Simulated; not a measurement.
# Te8Nb6, PBE +U: a self-consistent calculation at fixed positions

Program: an electronic-structure code (development build), plane waves with its own PAW datasets. The cell matches entry 2310663 of the Crystallography Open Database, at 1.044 times its volume per atom.

## Input

Lengths are in Å, energies in eV and positions fractional. Keys for the starting density, mixing and convergence are left out.

```yaml
crystal:
  lattice:
    - [10.82577454, 0.0, 0.0]
    - [-5.41288727, 9.37539872, 0.0]
    - [0.0, 0.0, 3.69969399]
  atoms:
    - { symbol: Te, position: [0.3389, 0.2731, 0.25] }
    - { symbol: Te, position: [0.0658, 0.3389, 0.75] }
    - { symbol: Te, position: [0.7269, 0.0658, 0.25] }
    - { symbol: Te, position: [0.6611, 0.7269, 0.75] }
    - { symbol: Te, position: [0.9342, 0.6611, 0.25] }
    - { symbol: Te, position: [0.2731, 0.9342, 0.75] }
    - { symbol: Nb, position: [0.4886, 0.1039, 0.25], spin: 1.0 }
    - { symbol: Nb, position: [0.3847, 0.4886, 0.75], spin: -1.0 }
    - { symbol: Nb, position: [0.8961, 0.3847, 0.25], spin: 1.0 }
    - { symbol: Nb, position: [0.5114, 0.8961, 0.75], spin: -1.0 }
    - { symbol: Nb, position: [0.6153, 0.5114, 0.25], spin: 1.0 }
    - { symbol: Nb, position: [0.1039, 0.6153, 0.75], spin: -1.0 }
    - { symbol: Te, position: [0.6667, 0.3333, 0.75] }
    - { symbol: Te, position: [0.3334, 0.6667, 0.25] }
kpoints:
  mp_grid: { grid: [2, 2, 5], shift: [0.0, 0.0, 0.0] }
magnetization:
  spin_polarized: true
scf:
  occupations: { method: cold, width: 0.1741 }
hamiltonian:
  pseudopotentials: { kind: paw }
  xc: pbe
  hubbard:
    projectors: all-electron-ortho-atomic
    sites: [{ species: Nb, l: d, u_eff: 2.32 }]
basis:
  ecutwfc: 420
```

## Result

- Free energy: -83143.3559 eV per cell, -5938.8111 eV per atom (its zero depends on the PAW datasets)
- Energy extrapolated to zero smearing: -83143.3538 eV per cell
- Valence electrons: 206
- k-points at the start of the run: 12
- Spin: collinear

Electrons near each atom are the smooth valence density's integral over a sphere (radii in Å: Te 1.40, Nb 1.40). The spheres may overlap, only waves up to 11 Å⁻¹ are summed, and the values aren't ionic charges. The spin moments are the program's own, from other spheres that don't overlap.

| Atom | Electrons | Spin moment, μB |
|---|---|---|
| Te 1 | 14.22 | 0.01 |
| Te 2 | 14.22 | 0.01 |
| Te 3 | 14.22 | 0.00 |
| Te 4 | 14.22 | -0.01 |
| Te 5 | 14.22 | -0.01 |
| Te 6 | 14.22 | 0.00 |
| Nb 7 | 11.28 | -0.21 |
| Nb 8 | 11.28 | -0.32 |
| Nb 9 | 11.28 | -0.24 |
| Nb 10 | 11.28 | 0.40 |
| Nb 11 | 11.29 | 0.50 |
| Nb 12 | 11.28 | 0.43 |
| Te 13 | 14.30 | 0.02 |
| Te 14 | 14.30 | 0.01 |

Long-wave Fourier components of the smooth valence density, as its integral over the cell times exp(-iG·r), in electrons:

| h k l | d, Å | Re | Im |
|---|---|---|---|
| 0 1 0 | 9.375 | -30.6 | 0.00 |
| 1 0 0 | 9.375 | -30.6 | 0.01 |
| 1 -1 0 | 9.375 | -30.6 | 0.01 |
| 1 1 0 | 5.413 | -15.6 | -0.01 |
| 1 -2 0 | 5.413 | -15.6 | -0.01 |
| 2 -1 0 | 5.413 | -15.6 | -0.02 |
| 0 2 0 | 4.688 | -3.70 | -0.01 |
| 2 0 0 | 4.688 | -3.68 | 0.00 |
| 2 -2 0 | 4.688 | -3.69 | 0.00 |
| 1 2 0 | 3.544 | -5.54 | 0.00 |
| 1 -3 0 | 3.544 | -12.7 | -0.01 |
| 2 1 0 | 3.544 | -12.7 | 0.02 |
| 2 -3 0 | 3.544 | -5.56 | 0.00 |
| 3 -2 0 | 3.544 | -12.7 | 0.02 |

This state isn't known to be the ground state.
